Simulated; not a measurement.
# RhHf2, r2SCAN with spin-orbit coupling: a self-consistent calculation at fixed positions

Program: an electronic-structure code (development build), plane waves with its own PAW datasets. The cell is a known structure type with other elements put in, at an estimated volume. It was generated, and needn't be a real material.

## Input

Lengths are in Å, energies in eV and positions fractional. Keys for the starting density, mixing and convergence are left out.

```yaml
crystal:
  lattice:
    - [0.0, 3.209527, 0.0]
    - [3.209527, 0.0, 0.0]
    - [1.604763, 1.604763, -5.459947]
  atoms:
    - { symbol: Rh, position: [0.0, 0.0, 0.0], spin: 1, spin_axis: [0.2714, 0.2714, -0.92341] }
    - { symbol: Hf, position: [0.33, 0.33, 0.34] }
    - { symbol: Hf, position: [0.67, 0.67, 0.66] }
kpoints:
  mp_grid: { grid: [6, 6, 4], shift: [0.5, 0.5, 0.0] }
magnetization:
  noncollinear: true
  spin_orbit: true
scf:
  occupations: { method: fermi_dirac, width: 0.0719 }
hamiltonian:
  pseudopotentials: { kind: paw_fr }
  xc: r2scan
basis:
  ecutwfc: 500
```

## Result

- Free energy: -37824.8530 eV per cell, -12608.2843 eV per atom (its zero depends on the PAW datasets)
- Energy extrapolated to zero smearing: -37824.8382 eV per cell
- Valence electrons: 69
- k-points at the start of the run: 45
- Spin: spinor wavefunctions, with every site's spin moment under 0.01 μB

Electrons near each atom are the smooth valence density's integral over a sphere (radii in Å: Rh 1.40, Hf 1.40). The spheres may overlap, only waves up to 11 Å⁻¹ are summed, and the values aren't ionic charges.

| Atom | Electrons |
|---|---|
| Rh 1 | 16.20 |
| Hf 2 | 24.14 |
| Hf 3 | 24.14 |

Long-wave Fourier components of the smooth valence density, as the integral over the cell of the density times exp(-iG·r), in electrons:

| h k l | d, Å | Re | Im |
|---|---|---|---|
| 0 0 1 | 5.460 | -9.64 | 0.00 |
| 0 1 0 | 3.079 | -6.07 | 0.00 |
| 1 0 0 | 3.079 | -6.07 | 0.00 |
| 0 1 1 | 3.079 | -6.07 | 0.00 |
| 1 0 1 | 3.079 | -6.07 | 0.00 |
| 0 0 2 | 2.730 | -3.90 | 0.00 |
| 0 1 -1 | 2.407 | 37.8 | 0.00 |
| 1 0 -1 | 2.407 | 37.8 | 0.00 |
| 0 1 2 | 2.407 | 37.8 | 0.00 |
| 1 0 2 | 2.407 | 37.8 | 0.00 |
| 1 -1 0 | 2.269 | 35.6 | 0.00 |
| 1 1 1 | 2.269 | 35.6 | 0.00 |
| 1 1 0 | 2.096 | -6.52 | 0.00 |
| 1 -1 1 | 2.096 | -6.52 | 0.00 |

This state isn't known to be the ground state.
